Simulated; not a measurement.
# EuF3Cs, r2SCAN +U: a self-consistent calculation at fixed positions

Program: an electronic-structure code (development build), plane waves with its own PAW datasets. The cell is a known structure type with other elements put in, at an estimated volume. It was generated, and needn't be a real material.

## Input

Lengths are in Å, energies in eV and positions fractional. Keys for the starting density, mixing and convergence are left out.

```yaml
crystal:
  lattice:
    - [4.96300534, 0.0, 0.0]
    - [0.0, 4.96300534, 0.0]
    - [0.0, 0.0, 4.96300534]
  atoms:
    - { symbol: Eu, position: [0.0, 0.0, 0.0], spin: 7.0 }
    - { symbol: F, position: [0.5, 0.0, 0.0] }
    - { symbol: F, position: [0.0, 0.5, 0.0] }
    - { symbol: F, position: [0.0, 0.0, 0.5] }
    - { symbol: Cs, position: [0.5, 0.5, 0.5] }
kpoints:
  mp_grid: { grid: [4, 4, 4], shift: [0.0, 0.0, 0.0] }
magnetization:
  spin_polarized: true
scf:
  occupations: { method: fermi_dirac, width: 0.0248 }
hamiltonian:
  pseudopotentials: { kind: paw }
  xc: r2scan
  hubbard:
    projectors: all-electron-ortho-atomic
    sites: [{ species: Eu, l: f, u_eff: 2.4 }]
basis:
  ecutwfc: 500
```

## Result

- Free energy: -16904.3725 eV per cell, -3380.8745 eV per atom (its zero depends on the PAW datasets)
- Energy extrapolated to zero smearing: -16904.3725 eV per cell
- Valence electrons: 47
- k-points at the start of the run: 10
- Spin: collinear
- Total spin moment of the cell: about 7.0 μB

Electrons near each atom are the smooth valence density's integral over a sphere (radii in Å: Eu 1.40, F 0.96, Cs 1.40). The spheres may overlap, only waves up to 11 Å⁻¹ are summed, and the values aren't ionic charges. The spin moments are the program's own, from other spheres that don't overlap.

| Atom | Electrons | Spin moment, μB |
|---|---|---|
| Eu 1 | 14.84 | 6.79 |
| F 2 | 6.71 | -0.01 |
| F 3 | 6.71 | -0.01 |
| F 4 | 6.71 | -0.01 |
| Cs 5 | 6.67 | 0.00 |

Eigenvalues of the Hubbard occupation matrices (spin up; spin down):

- Eu 1 4f: 1.00 1.00 1.00 1.00 1.00 1.00 1.00; 0.00 0.00 0.00 0.00 0.00 0.00 0.00

Long-wave Fourier components of the smooth valence density, as its integral over the cell times exp(-iG·r), in electrons:

| h k l | d, Å | Re | Im |
|---|---|---|---|
| 0 0 1 | 4.963 | 14.2 | 0.00 |
| 0 1 0 | 4.963 | 14.2 | 0.00 |
| 1 0 0 | 4.963 | 14.2 | 0.00 |
| 0 1 1 | 3.509 | 9.02 | 0.00 |
| 0 1 -1 | 3.509 | 9.02 | 0.00 |
| 1 0 1 | 3.509 | 9.02 | 0.00 |
| 1 0 -1 | 3.509 | 9.02 | 0.00 |
| 1 1 0 | 3.509 | 9.02 | 0.00 |
| 1 -1 0 | 3.509 | 9.02 | 0.00 |
| 1 1 1 | 2.865 | -9.51 | 0.00 |
| 1 1 -1 | 2.865 | -9.51 | 0.00 |
| 1 -1 1 | 2.865 | -9.51 | 0.00 |
| 1 -1 -1 | 2.865 | -9.51 | 0.00 |
| 0 0 2 | 2.482 | 24.8 | 0.00 |

This state isn't known to be the ground state.
